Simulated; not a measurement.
# O7Nb4Te, r2SCAN +U: a self-consistent calculation at fixed positions

Program: an electronic-structure code (development build), plane waves with its own PAW datasets. The cell is a known structure type with other elements put in, at an estimated volume. It was generated, and needn't be a real material.

## Input

Lengths are in Å, energies in eV and positions fractional. Keys for the starting density, mixing and convergence are left out.

```yaml
crystal:
  lattice:
    - [0.0, 4.13182635, 4.13182635]
    - [4.13182635, 0.0, 4.13182635]
    - [4.13182635, 4.13182635, 0.0]
  atoms:
    - { symbol: O, position: [0.75, 0.75, 0.75] }
    - { symbol: O, position: [0.7468, 0.2532, 0.2532] }
    - { symbol: O, position: [0.7468, 0.2532, 0.7468] }
    - { symbol: O, position: [0.2532, 0.7468, 0.7468] }
    - { symbol: O, position: [0.2532, 0.7468, 0.2532] }
    - { symbol: O, position: [0.7468, 0.7468, 0.2532] }
    - { symbol: O, position: [0.2532, 0.2532, 0.7468] }
    - { symbol: Nb, position: [0.627, 0.627, 0.627] }
    - { symbol: Nb, position: [0.119, 0.627, 0.627] }
    - { symbol: Nb, position: [0.627, 0.627, 0.119] }
    - { symbol: Nb, position: [0.627, 0.119, 0.627] }
    - { symbol: Te, position: [0.0, 0.0, 0.0] }
kpoints:
  mp_grid: { grid: [4, 4, 4], shift: [0.0, 0.0, 0.0] }
magnetization:
  spin_polarized: false
scf:
  occupations: { method: fermi_dirac }
  lower_state_search: "off"
hamiltonian:
  pseudopotentials: { kind: paw }
  xc: r2scan
  hubbard:
    projectors: all-electron-ortho-atomic
    sites:
      - { species: Nb, l: d, u_eff: 1.31 }
      - { species: O, l: p, u_eff: 3.3 }
basis:
  ecutwfc: 500
```

## Result

- Free energy: -29192.9598 eV per cell, -2432.7467 eV per atom (its zero depends on the PAW datasets)
- Energy extrapolated to zero smearing: -29192.8252 eV per cell
- Valence electrons: 110
- k-points at the start of the run: 8
- Spin: not polarised

Electrons near each atom are the smooth valence density's integral over a sphere (radii in Å: O 0.95, Nb 1.40, Te 1.40). The spheres may overlap, only waves up to 11 Å⁻¹ are summed, and the values aren't ionic charges.

| Atom | Electrons |
|---|---|
| O 1 | 6.68 |
| O 2 | 6.14 |
| O 3 | 6.14 |
| O 4 | 6.14 |
| O 5 | 6.14 |
| O 6 | 6.14 |
| O 7 | 6.14 |
| Nb 8 | 13.77 |
| Nb 9 | 13.77 |
| Nb 10 | 13.77 |
| Nb 11 | 13.77 |
| Te 12 | 14.47 |

Eigenvalues of the Hubbard occupation matrices (for one spin):

- O 1 2p: 0.81 0.81 0.81
- O 2 2p: 0.79 0.82 0.85
- O 3 2p: 0.79 0.82 0.85
- O 4 2p: 0.79 0.82 0.85
- O 5 2p: 0.79 0.82 0.85
- O 6 2p: 0.79 0.82 0.85
- O 7 2p: 0.79 0.82 0.85
- Nb 8 4d: 0.30 0.30 0.42 0.46 0.46
- Nb 9 4d: 0.30 0.30 0.42 0.46 0.46
- Nb 10 4d: 0.30 0.30 0.42 0.46 0.46
- Nb 11 4d: 0.30 0.30 0.42 0.46 0.46

Long-wave Fourier components of the smooth valence density, as its integral over the cell times exp(-iG·r), in electrons:

| h k l | d, Å | Re | Im |
|---|---|---|---|
| 0 0 1 | 4.771 | -1.60 | 19.7 |
| 0 1 0 | 4.771 | -1.60 | 19.7 |
| 1 0 0 | 4.771 | -1.60 | 19.7 |
| 1 1 1 | 4.771 | -1.60 | -19.7 |
| 0 1 1 | 4.132 | 15.9 | 0.00 |
| 1 0 1 | 4.132 | 15.9 | 0.00 |
| 1 1 0 | 4.132 | 15.9 | 0.00 |
| 1 2 1 | 2.922 | 4.92 | 0.00 |
| 2 1 1 | 2.922 | 4.92 | 0.00 |
| 0 1 -1 | 2.922 | 4.92 | 0.00 |
| 1 0 -1 | 2.922 | 4.92 | 0.00 |
| 1 1 2 | 2.922 | 4.92 | 0.00 |
| 1 -1 0 | 2.922 | 4.92 | 0.00 |
| 1 1 -1 | 2.492 | 15.6 | -3.65 |

This state isn't known to be the ground state.
